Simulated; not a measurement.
# Ge4Pt4Se4, r2SCAN: a self-consistent calculation at fixed positions

Program: an electronic-structure code (development build), plane waves with its own PAW datasets. The cell is a slab in vacuum. It was generated, and needn't be a real material.

## Input

Lengths are in Å, energies in eV and positions fractional. Keys for the starting density, mixing and convergence are left out.

```yaml
crystal:
  lattice:
    - [6.109057, 0.0, 0.0]
    - [-0.06137, 5.948375, 0.0]
    - [0.0, 0.0, 21.47145957]
  atoms:
    - { symbol: Ge, position: [0.625095, 0.380123, 0.53209757] }
    - { symbol: Ge, position: [0.112628, 0.617742, 0.46205215] }
    - { symbol: Ge, position: [0.127214, 0.120114, 0.53378432] }
    - { symbol: Ge, position: [0.631723, 0.88352, 0.46333904] }
    - { symbol: Pt, position: [0.001143, 0.003311, 0.43085617] }
    - { symbol: Pt, position: [0.519248, 0.006811, 0.57230875] }
    - { symbol: Pt, position: [0.502195, 0.486478, 0.42886588] }
    - { symbol: Pt, position: [0.019196, 0.518884, 0.57014106] }
    - { symbol: Se, position: [0.416395, 0.620283, 0.60412566] }
    - { symbol: Se, position: [0.891787, 0.388085, 0.39587435] }
    - { symbol: Se, position: [0.90578, 0.901809, 0.60296488] }
    - { symbol: Se, position: [0.370842, 0.121164, 0.396295] }
kpoints:
  mp_grid: { grid: [3, 3, 1], shift: [0.5, 0.0, 0.0] }
magnetization:
  spin_polarized: false
scf:
  occupations: { method: gaussian, width: 0.0255 }
  lower_state_search: "off"
hamiltonian:
  pseudopotentials: { kind: paw }
  xc: r2scan
efield:
  axis: 3
  dipole_correction: true
  amplitude: -0.125
basis:
  ecutwfc: 500
```

## Result

- Free energy: -89274.9424 eV per cell, -7439.5785 eV per atom (its zero depends on the PAW datasets)
- Energy extrapolated to zero smearing: -89274.9424 eV per cell
- Valence electrons: 192
- k-points at the start of the run: 5
- Spin: not polarised

Electrons near each atom are the smooth valence density's integral over a sphere (radii in Å: Ge 1.40, Pt 1.40, Se 1.40). The spheres may overlap, only waves up to 11 Å⁻¹ are summed, and the values aren't ionic charges.

| Atom | Electrons |
|---|---|
| Ge 1 | 13.02 |
| Ge 2 | 13.05 |
| Ge 3 | 13.01 |
| Ge 4 | 12.93 |
| Pt 5 | 17.20 |
| Pt 6 | 17.11 |
| Pt 7 | 17.12 |
| Pt 8 | 17.06 |
| Se 9 | 15.10 |
| Se 10 | 15.13 |
| Se 11 | 15.14 |
| Se 12 | 15.18 |

Long-wave Fourier components of the smooth valence density, as its integral over the cell times exp(-iG·r), in electrons:

| h k l | d, Å | Re | Im |
|---|---|---|---|
| 0 0 1 | 21.471 | -169 | -0.53 |
| 0 0 2 | 10.736 | 108 | 1.01 |
| 0 0 3 | 7.157 | -33.9 | -1.39 |
| 1 0 0 | 6.109 | 1.68 | 0.47 |
| 0 1 0 | 5.948 | 0.87 | -1.82 |
| 1 0 1 | 5.876 | -2.60 | -2.02 |
| 1 0 -1 | 5.876 | -0.72 | 0.84 |
| 0 1 1 | 5.732 | -17.0 | 3.19 |
| 0 1 -1 | 5.732 | 15.5 | 0.05 |
| 0 0 4 | 5.368 | -29.3 | 1.62 |
| 1 0 2 | 5.309 | 2.97 | 3.10 |
| 1 0 -2 | 5.309 | 0.18 | -1.31 |
| 0 1 2 | 5.203 | 23.3 | -3.57 |
| 0 1 -2 | 5.203 | -22.4 | 1.32 |

This state isn't known to be the ground state.
